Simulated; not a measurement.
# RePd2Cl6, r2SCAN: a self-consistent calculation at fixed positions

Program: an electronic-structure code (development build), plane waves with its own PAW datasets. The cell is a known structure type with other elements put in, at an estimated volume. It was generated, and needn't be a real material.

## Input

Lengths are in Å, energies in eV and positions fractional. Keys for the starting density, mixing and convergence are left out.

```yaml
crystal:
  lattice:
    - [0.0, 4.64508838, 4.64508838]
    - [4.64508838, 0.0, 4.64508838]
    - [4.64508838, 4.64508838, 0.0]
  atoms:
    - { symbol: Re, position: [0.0, 0.0, 0.0] }
    - { symbol: Pd, position: [0.25, 0.25, 0.25] }
    - { symbol: Pd, position: [0.75, 0.75, 0.75] }
    - { symbol: Cl, position: [0.76, 0.24, 0.24] }
    - { symbol: Cl, position: [0.24, 0.76, 0.24] }
    - { symbol: Cl, position: [0.24, 0.76, 0.76] }
    - { symbol: Cl, position: [0.76, 0.24, 0.76] }
    - { symbol: Cl, position: [0.24, 0.24, 0.76] }
    - { symbol: Cl, position: [0.76, 0.76, 0.24] }
kpoints:
  mp_grid: { grid: [4, 4, 4], shift: [0.0, 0.0, 0.0] }
magnetization:
  spin_polarized: false
scf:
  occupations: { method: gaussian, width: 0.0577 }
  lower_state_search: "off"
hamiltonian:
  pseudopotentials: { kind: paw }
  xc: r2scan
basis:
  ecutwfc: 500
```

## Result

- Free energy: -31354.6121 eV per cell, -3483.8458 eV per atom (its zero depends on the PAW datasets)
- Energy extrapolated to zero smearing: -31354.6064 eV per cell
- Valence electrons: 93
- k-points at the start of the run: 8
- Spin: not polarised

Electrons near each atom are the smooth valence density's integral over a sphere (radii in Å: Re 1.40, Pd 1.40, Cl 1.28). The spheres may overlap, only waves up to 11 Å⁻¹ are summed, and the values aren't ionic charges.

| Atom | Electrons |
|---|---|
| Re 1 | 14.21 |
| Pd 2 | 16.81 |
| Pd 3 | 16.81 |
| Cl 4 | 6.31 |
| Cl 5 | 6.31 |
| Cl 6 | 6.31 |
| Cl 7 | 6.31 |
| Cl 8 | 6.31 |
| Cl 9 | 6.31 |

Long-wave Fourier components of the smooth valence density, as its integral over the cell times exp(-iG·r), in electrons:

| h k l | d, Å | Re | Im |
|---|---|---|---|
| 0 0 1 | 5.364 | 14.2 | 0.00 |
| 0 1 0 | 5.364 | 14.2 | 0.00 |
| 1 0 0 | 5.364 | 14.2 | 0.00 |
| 1 1 1 | 5.364 | 14.2 | 0.00 |
| 0 1 1 | 4.645 | -7.88 | 0.00 |
| 1 0 1 | 4.645 | -7.88 | 0.00 |
| 1 1 0 | 4.645 | -7.88 | 0.00 |
| 1 2 1 | 3.285 | 26.1 | 0.00 |
| 2 1 1 | 3.285 | 26.1 | 0.00 |
| 0 1 -1 | 3.285 | 26.1 | 0.00 |
| 1 0 -1 | 3.285 | 26.1 | 0.00 |
| 1 1 2 | 3.285 | 26.1 | 0.00 |
| 1 -1 0 | 3.285 | 26.1 | 0.00 |
| 0 1 2 | 2.801 | 7.15 | 0.00 |

This state isn't known to be the ground state.
